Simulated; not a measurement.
# Si2Ni2Sr, r2SCAN: a self-consistent calculation at fixed positions

Program: an electronic-structure code (development build), plane waves with its own PAW datasets. The cell is a known structure type with other elements put in, then strained and with its atoms displaced. It was generated, and needn't be a real material.

## Input

Lengths are in Å, energies in eV and positions fractional. Keys for the starting density, mixing and convergence are left out.

```yaml
crystal:
  lattice:
    - [0.030756, 4.02146, 0.032875]
    - [3.991057, 0.030756, -0.066317]
    - [2.088605, 1.987591, -4.552981]
  atoms:
    - { symbol: Si, position: [0.388638, 0.377798, 0.2745] }
    - { symbol: Si, position: [0.658252, 0.645043, 0.725871] }
    - { symbol: Ni, position: [0.744734, 0.220088, 0.524616] }
    - { symbol: Ni, position: [0.258053, 0.696959, 0.500044] }
    - { symbol: Sr, position: [0.00187, 0.986159, 0.018349] }
kpoints:
  mp_grid: { grid: [5, 5, 4], shift: [0.0, 0.5, 0.5] }
magnetization:
  spin_polarized: false
scf:
  occupations: { method: fermi_dirac }
  lower_state_search: "off"
hamiltonian:
  pseudopotentials: { kind: paw }
  xc: r2scan
basis:
  ecutwfc: 500
```

## Result

- Free energy: -16525.6015 eV per cell, -3305.1203 eV per atom (its zero depends on the PAW datasets)
- Energy extrapolated to zero smearing: -16525.5545 eV per cell
- Valence electrons: 54
- k-points at the start of the run: 50
- Spin: not polarised

Electrons near each atom are the smooth valence density's integral over a sphere (radii in Å: Si 1.40, Ni 1.38, Sr 1.40). The spheres may overlap, only waves up to 11 Å⁻¹ are summed, and the values aren't ionic charges.

| Atom | Electrons |
|---|---|
| Si 1 | 4.02 |
| Si 2 | 4.01 |
| Ni 3 | 18.23 |
| Ni 4 | 18.25 |
| Sr 5 | 8.27 |

Long-wave Fourier components of the smooth valence density, as its integral over the cell times exp(-iG·r), in electrons:

| h k l | d, Å | Re | Im |
|---|---|---|---|
| 0 0 1 | 4.534 | -25.3 | 1.65 |
| 1 0 0 | 3.699 | 2.25 | 0.29 |
| 0 1 1 | 3.698 | 8.01 | 0.82 |
| 1 0 1 | 3.652 | 2.48 | -0.31 |
| 0 1 0 | 3.607 | 1.37 | 0.11 |
| 1 1 1 | 2.854 | -19.9 | -5.29 |
| 1 -1 0 | 2.810 | -19.3 | 6.49 |
| 0 1 2 | 2.449 | -1.17 | -1.19 |
| 1 0 -1 | 2.436 | 7.13 | 0.42 |
| 1 1 2 | 2.429 | 26.9 | 1.90 |
| 1 -1 -1 | 2.428 | 26.6 | -4.52 |
| 1 1 0 | 2.402 | 26.5 | 6.33 |
| 1 0 2 | 2.397 | 6.67 | -1.37 |
| 0 1 -1 | 2.371 | 3.80 | 0.53 |

This state isn't known to be the ground state.
